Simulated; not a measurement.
# Ca2O4H4, a composed functional: a self-consistent calculation at fixed positions

Program: an electronic-structure code (development build), plane waves with its own PAW datasets. The cell is strained, with displaced atoms. It was generated, and needn't be a real material.

## Input

Lengths are in Å, energies in eV and positions fractional. Keys for the starting density, mixing and convergence are left out.

```yaml
crystal:
  lattice:
    - [-0.118901, 6.117623, -0.101622]
    - [-3.455952, 0.068642, 0.033053]
    - [-0.045159, -0.08016, 4.919604]
  atoms:
    - { symbol: Ca, position: [0.000434, 0.999388, 0.000881] }
    - { symbol: Ca, position: [0.500884, 0.502055, 0.002037] }
    - { symbol: O, position: [0.336461, 0.996396, 0.75012] }
    - { symbol: O, position: [0.833873, 0.503695, 0.745632] }
    - { symbol: O, position: [0.16568, 0.49901, 0.252837] }
    - { symbol: O, position: [0.66601, 0.002601, 0.2545] }
    - { symbol: H, position: [0.334656, 0.003991, 0.547967] }
    - { symbol: H, position: [0.835523, 0.498904, 0.552827] }
    - { symbol: H, position: [0.168633, 0.497552, 0.451789] }
    - { symbol: H, position: [0.664192, 0.003487, 0.452538] }
kpoints:
  mp_grid: { grid: [3, 5, 4], shift: [0.5, 0.5, 0.0] }
magnetization:
  spin_polarized: false
scf:
  occupations: { method: cold, width: 0.013 }
  lower_state_search: "off"
hamiltonian:
  pseudopotentials: { kind: paw }
  xc: { exchange: pbe, correlation: pbe }
basis:
  ecutwfc: 420
```

## Result

- Free energy: -5975.6267 eV per cell, -597.5627 eV per atom (its zero depends on the PAW datasets)
- Energy extrapolated to zero smearing: -5975.6267 eV per cell
- Valence electrons: 48
- k-points at the start of the run: 31
- Spin: not polarised

Electrons near each atom are the smooth valence density's integral over a sphere (radii in Å: Ca 1.40, O 0.95, H 0.66). The spheres may overlap, only waves up to 11 Å⁻¹ are summed, and the values aren't ionic charges.

| Atom | Electrons |
|---|---|
| Ca 1 | 8.60 |
| Ca 2 | 8.62 |
| O 3 | 5.83 |
| O 4 | 5.87 |
| O 5 | 5.85 |
| O 6 | 5.85 |
| H 7 | 0.99 |
| H 8 | 1.10 |
| H 9 | 1.03 |
| H 10 | 1.03 |

Long-wave Fourier components of the smooth valence density, as its integral over the cell times exp(-iG·r), in electrons:

| h k l | d, Å | Re | Im |
|---|---|---|---|
| 1 0 0 | 6.112 | -0.09 | 0.07 |
| 0 0 1 | 4.917 | 12.1 | -0.12 |
| 1 0 -1 | 3.895 | 0.03 | -0.13 |
| 1 0 1 | 3.770 | -0.10 | -0.16 |
| 0 1 0 | 3.454 | -0.01 | 0.18 |
| 1 1 0 | 3.059 | 1.12 | -0.04 |
| 2 0 0 | 3.056 | 1.54 | -0.03 |
| 1 -1 0 | 2.957 | 0.98 | 0.01 |
| 0 1 1 | 2.853 | -0.23 | 0.14 |
| 0 1 -1 | 2.800 | 0.38 | 0.09 |
| 2 0 -1 | 2.635 | 26.2 | -0.02 |
| 1 1 1 | 2.598 | 25.7 | -0.36 |
| 1 1 -1 | 2.597 | -3.69 | 0.02 |
| 1 -1 -1 | 2.572 | -3.61 | 0.04 |

This state isn't known to be the ground state.
